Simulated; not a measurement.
# TmRu2Os2, r2SCAN: a self-consistent calculation at fixed positions

Program: an electronic-structure code (development build), plane waves with its own PAW datasets. The cell is a known structure type with other elements put in, at an estimated volume. It was generated, and needn't be a real material.

## Input

Lengths are in Å, energies in eV and positions fractional. Keys for the starting density, mixing and convergence are left out.

```yaml
crystal:
  lattice:
    - [0.0, 4.11706345, 0.0]
    - [4.11706345, 0.0, 0.0]
    - [2.05853172, 2.05853172, -4.80245934]
  atoms:
    - { symbol: Tm, position: [0.0, 0.0, 0.0] }
    - { symbol: Ru, position: [0.375, 0.375, 0.25] }
    - { symbol: Ru, position: [0.625, 0.625, 0.75] }
    - { symbol: Os, position: [0.75, 0.25, 0.5] }
    - { symbol: Os, position: [0.25, 0.75, 0.5] }
kpoints:
  mp_grid: { grid: [5, 5, 4], shift: [0.0, 0.0, 0.0] }
magnetization:
  spin_polarized: true
scf:
  occupations: { method: fermi_dirac }
hamiltonian:
  pseudopotentials: { kind: paw }
  xc: r2scan
basis:
  ecutwfc: 500
```

## Result

- Free energy: -47497.9241 eV per cell, -9499.5848 eV per atom (its zero depends on the PAW datasets)
- Energy extrapolated to zero smearing: -47497.8169 eV per cell
- Valence electrons: 87
- k-points at the start of the run: 51 (the crystal's symmetry wasn't imposed)
- Spin: collinear
- Total spin moment of the cell: about 1.6 μB

Electrons near each atom are the smooth valence density's integral over a sphere (radii in Å: Tm 1.40, Ru 1.40, Os 1.40). The spheres may overlap, only waves up to 11 Å⁻¹ are summed, and the values aren't ionic charges. The spin moments are the program's own, from other spheres that don't overlap.

| Atom | Electrons | Spin moment, μB |
|---|---|---|
| Tm 1 | 20.82 | 1.66 |
| Ru 2 | 16.02 | -0.01 |
| Ru 3 | 16.02 | -0.01 |
| Os 4 | 15.43 | -0.02 |
| Os 5 | 15.43 | -0.02 |

Long-wave Fourier components of the smooth valence density, as its integral over the cell times exp(-iG·r), in electrons:

| h k l | d, Å | Re | Im |
|---|---|---|---|
| 0 0 1 | 4.803 | -5.99 | 0.00 |
| 0 1 0 | 3.784 | 1.37 | 0.00 |
| 1 0 0 | 3.784 | 1.37 | 0.00 |
| 0 1 1 | 3.784 | 1.37 | 0.00 |
| 1 0 1 | 3.784 | 1.37 | 0.00 |
| 1 1 1 | 2.911 | 16.5 | 0.00 |
| 1 -1 0 | 2.911 | 16.5 | 0.00 |
| 0 1 -1 | 2.527 | 25.5 | 0.00 |
| 1 0 -1 | 2.527 | 25.5 | 0.00 |
| 0 1 2 | 2.527 | 25.5 | 0.00 |
| 1 0 2 | 2.527 | 25.5 | 0.00 |
| 1 1 0 | 2.490 | 28.4 | 0.00 |
| 1 -1 1 | 2.490 | 28.4 | 0.00 |
| 1 -1 -1 | 2.490 | 28.4 | 0.00 |

This state isn't known to be the ground state. An open f shell has many self-consistent states, and a run often ends in a higher one.
